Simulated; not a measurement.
# Co2P2, PBE +U: a self-consistent calculation at fixed positions

Program: an electronic-structure code (development build), plane waves with its own PAW datasets. The cell is a known structure type with other elements put in, at an estimated volume. It was generated, and needn't be a real material.

## Input

Lengths are in Å, energies in eV and positions fractional. Keys for the starting density, mixing and convergence are left out.

```yaml
crystal:
  lattice:
    - [2.71068341, 2.71068341, 0.0]
    - [-2.71068341, 2.71068341, 0.0]
    - [0.0, 0.0, 5.42136682]
  atoms:
    - { symbol: Co, position: [0.0, 0.0, 0.0], spin: -2.0 }
    - { symbol: Co, position: [0.5, 0.5, 0.5], spin: -2.0 }
    - { symbol: P, position: [0.5, 0.0, 0.25] }
    - { symbol: P, position: [0.0, 0.5, 0.75] }
kpoints:
  mp_grid: { grid: [5, 5, 4], shift: [0.5, 0.5, 0.0] }
magnetization:
  spin_polarized: true
scf:
  occupations: { method: gaussian, width: 0.097 }
  lower_state_search: "off"
hamiltonian:
  pseudopotentials: { kind: paw }
  xc: pbe
  hubbard:
    projectors: all-electron-ortho-atomic
    sites: [{ species: Co, l: d, u_eff: 6.67 }]
basis:
  ecutwfc: 420
```

## Result

- Free energy: -11756.8623 eV per cell, -2939.2156 eV per atom (its zero depends on the PAW datasets)
- Valence electrons: 44
- Spin: collinear
- Total spin moment of the cell: about -4.0 μB

Electrons near each atom are the smooth valence density's integral over a sphere (radii in Å: Co 1.39, P 1.39). The spheres may overlap, only waves up to 11 Å⁻¹ are summed, and the values aren't ionic charges. The spin moments are the program's own, from other spheres that don't overlap.

| Atom | Electrons | Spin moment, μB |
|---|---|---|
| Co 1 | 16.41 | -2.38 |
| Co 2 | 16.41 | -2.38 |
| P 3 | 4.58 | 0.33 |
| P 4 | 4.58 | 0.33 |

Long-wave Fourier components of the smooth valence density, as its integral over the cell times exp(-iG·r), in electrons:

| h k l | d, Å | Re | Im |
|---|---|---|---|
| 0 1 1 | 3.130 | 25.4 | -3.92 |
| 0 1 -1 | 3.130 | 25.4 | 3.92 |
| 1 0 1 | 3.130 | 25.4 | 3.92 |
| 1 0 -1 | 3.130 | 25.4 | -3.92 |
| 0 0 2 | 2.711 | 20.9 | 0.00 |
| 1 1 0 | 2.711 | 20.9 | 0.00 |
| 1 -1 0 | 2.711 | 20.9 | 0.00 |
| 0 2 0 | 1.917 | 18.8 | 0.00 |
| 1 1 2 | 1.917 | 18.8 | 0.00 |
| 1 1 -2 | 1.917 | 18.8 | 0.00 |
| 1 -1 2 | 1.917 | 18.8 | 0.00 |
| 1 -1 -2 | 1.917 | 18.8 | 0.00 |
| 2 0 0 | 1.917 | 18.8 | 0.00 |
| 0 1 3 | 1.635 | 15.7 | -0.29 |

This state isn't known to be the ground state.
